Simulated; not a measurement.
# Zn2Ti2O6Si2Co2Al, r2SCAN: a self-consistent calculation at fixed positions

Program: an electronic-structure code (development build), plane waves with its own PAW datasets. The cell is a stack of two films. It was generated, and needn't be a real material.

## Input

Lengths are in Å, energies in eV and positions fractional. Keys for the starting density, mixing and convergence are left out.

```yaml
crystal:
  lattice:
    - [5.428172, 0.002779, -0.054436]
    - [-0.002882, -5.637129, -0.052575]
    - [-0.068695, 0.063992, 6.368958]
  atoms:
    - { symbol: Zn, position: [0.788577, 0.40318, 0.446804] }
    - { symbol: Zn, position: [0.28399, 0.424997, 0.155685] }
    - { symbol: Ti, position: [0.779289, 0.936316, 0.178927] }
    - { symbol: Ti, position: [0.282056, 0.871294, 0.418607] }
    - { symbol: O, position: [0.096408, 0.135137, 0.310525] }
    - { symbol: O, position: [0.615013, 0.003673, 0.452992] }
    - { symbol: O, position: [0.651848, 0.275345, 0.093628] }
    - { symbol: O, position: [0.969101, 0.674357, 0.28895] }
    - { symbol: O, position: [0.450038, 0.794723, 0.133431] }
    - { symbol: O, position: [0.42051, 0.528834, 0.491215] }
    - { symbol: Si, position: [0.981099, 0.352089, 0.871079] }
    - { symbol: Si, position: [0.630032, 0.34201, 0.711005] }
    - { symbol: Co, position: [0.307034, 0.105427, 0.783505] }
    - { symbol: Co, position: [0.291388, 0.605687, 0.783117] }
    - { symbol: Al, position: [0.793079, 0.865823, 0.774246] }
kpoints:
  mp_grid: { grid: [4, 3, 3], shift: [0.5, 0.5, 0.5] }
magnetization:
  spin_polarized: false
scf:
  occupations: { method: cold, width: 0.0238 }
  lower_state_search: "off"
hamiltonian:
  pseudopotentials: { kind: paw }
  xc: r2scan
basis:
  ecutwfc: 500
```

## Result

- Free energy: -27150.9834 eV per cell, -1810.0656 eV per atom (its zero depends on the PAW datasets)
- Energy extrapolated to zero smearing: -27150.9831 eV per cell
- Valence electrons: 129
- k-points at the start of the run: 18
- Spin: not polarised

Electrons near each atom are the smooth valence density's integral over a sphere (radii in Å: Zn 1.40, Ti 1.40, O 0.95, Si 1.40, Co 1.39, Al 1.40). The spheres may overlap, only waves up to 11 Å⁻¹ are summed, and the values aren't ionic charges.

| Atom | Electrons |
|---|---|
| Zn 1 | 11.53 |
| Zn 2 | 11.17 |
| Ti 3 | 11.34 |
| Ti 4 | 11.30 |
| O 5 | 5.67 |
| O 6 | 5.68 |
| O 7 | 5.58 |
| O 8 | 5.70 |
| O 9 | 5.64 |
| O 10 | 5.65 |
| Si 11 | 3.57 |
| Si 12 | 4.14 |
| Co 13 | 16.55 |
| Co 14 | 16.64 |
| Al 15 | 1.80 |

Long-wave Fourier components of the smooth valence density, as its integral over the cell times exp(-iG·r), in electrons:

| h k l | d, Å | Re | Im |
|---|---|---|---|
| 0 0 1 | 6.367 | -6.54 | -9.08 |
| 0 1 0 | 5.636 | -1.99 | -1.44 |
| 1 0 0 | 5.427 | -15.4 | -23.6 |
| 0 1 -1 | 4.261 | -4.52 | 1.29 |
| 0 1 1 | 4.180 | 4.72 | -7.72 |
| 1 0 -1 | 4.173 | -24.7 | 3.85 |
| 1 0 1 | 4.088 | 21.4 | -15.8 |
| 1 -1 0 | 3.912 | -8.65 | 6.54 |
| 1 1 0 | 3.907 | 6.70 | 3.41 |
| 1 1 -1 | 3.373 | -12.0 | 15.4 |
| 1 -1 -1 | 3.336 | 3.03 | 14.4 |
| 1 -1 1 | 3.331 | 17.2 | 8.24 |
| 1 1 1 | 3.288 | -1.85 | 16.3 |
| 0 0 2 | 3.183 | -20.5 | 8.82 |

This state isn't known to be the ground state.
